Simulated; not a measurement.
# Zr10Sn6, r2SCAN: a self-consistent calculation at fixed positions

Program: an electronic-structure code (development build), plane waves with its own PAW datasets. The cell is a known structure type with other elements put in, at an estimated volume. It was generated, and needn't be a real material.

## Input

Lengths are in Å, energies in eV and positions fractional. Keys for the starting density, mixing and convergence are left out.

```yaml
crystal:
  lattice:
    - [4.113489, 7.124771, 0.0]
    - [-4.113489, 7.124771, 0.0]
    - [0.0, 0.0, 5.644773]
  atoms:
    - { symbol: Zr, position: [0.25, 0.75, 0.25] }
    - { symbol: Zr, position: [0.25, 0.0, 0.75] }
    - { symbol: Zr, position: [0.0, 0.25, 0.25] }
    - { symbol: Zr, position: [0.75, 0.25, 0.75] }
    - { symbol: Zr, position: [0.75, 0.0, 0.25] }
    - { symbol: Zr, position: [0.0, 0.75, 0.75] }
    - { symbol: Zr, position: [0.3333, 0.3334, 0.0] }
    - { symbol: Zr, position: [0.6666, 0.6667, 0.5] }
    - { symbol: Zr, position: [0.6667, 0.6666, 0.0] }
    - { symbol: Zr, position: [0.3334, 0.3333, 0.5] }
    - { symbol: Sn, position: [0.61, 0.39, 0.25] }
    - { symbol: Sn, position: [0.61, 0.0, 0.75] }
    - { symbol: Sn, position: [0.0, 0.61, 0.25] }
    - { symbol: Sn, position: [0.39, 0.61, 0.75] }
    - { symbol: Sn, position: [0.39, 0.0, 0.25] }
    - { symbol: Sn, position: [0.0, 0.39, 0.75] }
kpoints:
  mp_grid: { grid: [3, 3, 3], shift: [0.0, 0.0, 0.0] }
magnetization:
  spin_polarized: false
scf:
  occupations: { method: fermi_dirac }
  lower_state_search: "off"
hamiltonian:
  pseudopotentials: { kind: paw }
  xc: r2scan
basis:
  ecutwfc: 500
```

## Result

- Free energy: -78190.8748 eV per cell, -4886.9297 eV per atom (its zero depends on the PAW datasets)
- Energy extrapolated to zero smearing: -78190.7093 eV per cell
- Valence electrons: 204
- k-points at the start of the run: 10
- Spin: not polarised

Electrons near each atom are the smooth valence density's integral over a sphere (radii in Å: Zr 1.40, Sn 1.40). The spheres may overlap, only waves up to 11 Å⁻¹ are summed, and the values aren't ionic charges.

| Atom | Electrons |
|---|---|
| Zr 1 | 10.00 |
| Zr 2 | 10.00 |
| Zr 3 | 10.00 |
| Zr 4 | 10.00 |
| Zr 5 | 10.00 |
| Zr 6 | 10.00 |
| Zr 7 | 10.29 |
| Zr 8 | 10.29 |
| Zr 9 | 10.29 |
| Zr 10 | 10.29 |
| Sn 11 | 12.72 |
| Sn 12 | 12.72 |
| Sn 13 | 12.72 |
| Sn 14 | 12.72 |
| Sn 15 | 12.72 |
| Sn 16 | 12.72 |

Long-wave Fourier components of the smooth valence density, as its integral over the cell times exp(-iG·r), in electrons:

| h k l | d, Å | Re | Im |
|---|---|---|---|
| 0 1 0 | 7.125 | -13.6 | 0.00 |
| 1 0 0 | 7.125 | -13.6 | 0.00 |
| 1 1 0 | 7.125 | -13.6 | 0.00 |
| 1 -1 0 | 4.114 | -11.5 | 0.00 |
| 1 2 0 | 4.114 | -11.5 | 0.00 |
| 2 1 0 | 4.114 | -11.5 | 0.00 |
| 0 2 0 | 3.562 | -2.80 | 0.00 |
| 2 0 0 | 3.562 | -2.80 | 0.00 |
| 2 2 0 | 3.562 | -2.81 | 0.00 |
| 1 -1 1 | 3.324 | -13.9 | 0.00 |
| 1 -1 -1 | 3.324 | 13.9 | 0.00 |
| 1 2 1 | 3.324 | -13.9 | 0.00 |
| 1 2 -1 | 3.324 | 13.9 | 0.00 |
| 2 1 1 | 3.324 | 13.9 | 0.00 |

This state isn't known to be the ground state.
